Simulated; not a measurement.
# Rb2F2O4S2MgZnAg2, r2SCAN: a self-consistent calculation at fixed positions

Program: an electronic-structure code (development build), plane waves with its own PAW datasets. The cell is a stack of two films. It was generated, and needn't be a real material.

## Input

Lengths are in Å, energies in eV and positions fractional. Keys for the starting density, mixing and convergence are left out.

```yaml
crystal:
  lattice:
    - [4.754995, 0.003003, 0.129472]
    - [-0.003935, -6.369048, -0.111611]
    - [0.265408, 0.174623, 9.958589]
  atoms:
    - { symbol: Rb, position: [0.654743, 0.714845, 0.548653] }
    - { symbol: Rb, position: [0.591921, 0.222109, 0.151825] }
    - { symbol: F, position: [0.445698, 0.722633, 0.261103] }
    - { symbol: F, position: [0.80624, 0.22325, 0.432237] }
    - { symbol: O, position: [0.09135, 0.516762, 0.136767] }
    - { symbol: O, position: [0.159661, 0.013003, 0.558081] }
    - { symbol: O, position: [0.175146, 0.425004, 0.55952] }
    - { symbol: O, position: [0.088419, 0.927825, 0.1367] }
    - { symbol: S, position: [0.118408, 0.71965, 0.229493] }
    - { symbol: S, position: [0.125463, 0.216331, 0.465299] }
    - { symbol: Mg, position: [0.793978, 0.147241, 0.833504] }
    - { symbol: Zn, position: [0.801939, 0.646792, 0.836171] }
    - { symbol: Ag, position: [0.295817, 0.391014, 0.830846] }
    - { symbol: Ag, position: [0.300226, 0.894514, 0.829093] }
kpoints:
  mp_grid: { grid: [4, 3, 2], shift: [0.5, 0.5, 0.5] }
magnetization:
  spin_polarized: false
scf:
  occupations: { method: fermi_dirac }
  lower_state_search: "off"
hamiltonian:
  pseudopotentials: { kind: paw }
  xc: r2scan
basis:
  ecutwfc: 500
```

## Result

- Free energy: -32719.0514 eV per cell, -2337.0751 eV per atom (its zero depends on the PAW datasets)
- Energy extrapolated to zero smearing: -32719.0038 eV per cell
- Valence electrons: 128
- k-points at the start of the run: 12
- Spin: not polarised

Electrons near each atom are the smooth valence density's integral over a sphere (radii in Å: Rb 1.40, F 0.96, O 0.95, S 1.32, Mg 1.40, Zn 1.40, Ag 1.40). The spheres may overlap, only waves up to 11 Å⁻¹ are summed, and the values aren't ionic charges.

| Atom | Electrons |
|---|---|
| Rb 1 | 7.47 |
| Rb 2 | 7.45 |
| F 3 | 6.82 |
| F 4 | 6.84 |
| O 5 | 5.76 |
| O 6 | 5.69 |
| O 7 | 5.71 |
| O 8 | 5.67 |
| S 9 | 7.19 |
| S 10 | 7.21 |
| Mg 11 | 8.80 |
| Zn 12 | 11.00 |
| Ag 13 | 17.95 |
| Ag 14 | 17.95 |

Long-wave Fourier components of the smooth valence density, as its integral over the cell times exp(-iG·r), in electrons:

| h k l | d, Å | Re | Im |
|---|---|---|---|
| 0 0 1 | 9.943 | 10.7 | 25.1 |
| 0 1 0 | 6.366 | -1.14 | 1.31 |
| 0 1 -1 | 5.449 | -3.34 | 5.53 |
| 0 1 1 | 5.278 | 0.56 | 4.96 |
| 0 0 2 | 4.972 | -19.3 | 22.3 |
| 1 0 0 | 4.750 | 3.79 | -21.4 |
| 1 0 1 | 4.379 | 4.40 | -10.1 |
| 1 0 -1 | 4.199 | -12.5 | -2.48 |
| 0 1 -2 | 3.987 | -1.65 | -12.7 |
| 0 1 2 | 3.853 | 5.84 | -12.3 |
| 1 1 0 | 3.807 | 3.84 | -4.43 |
| 1 -1 0 | 3.807 | -2.72 | 3.92 |
| 1 -1 1 | 3.634 | -6.94 | 0.17 |
| 1 1 1 | 3.582 | 6.11 | 0.78 |

This state isn't known to be the ground state.
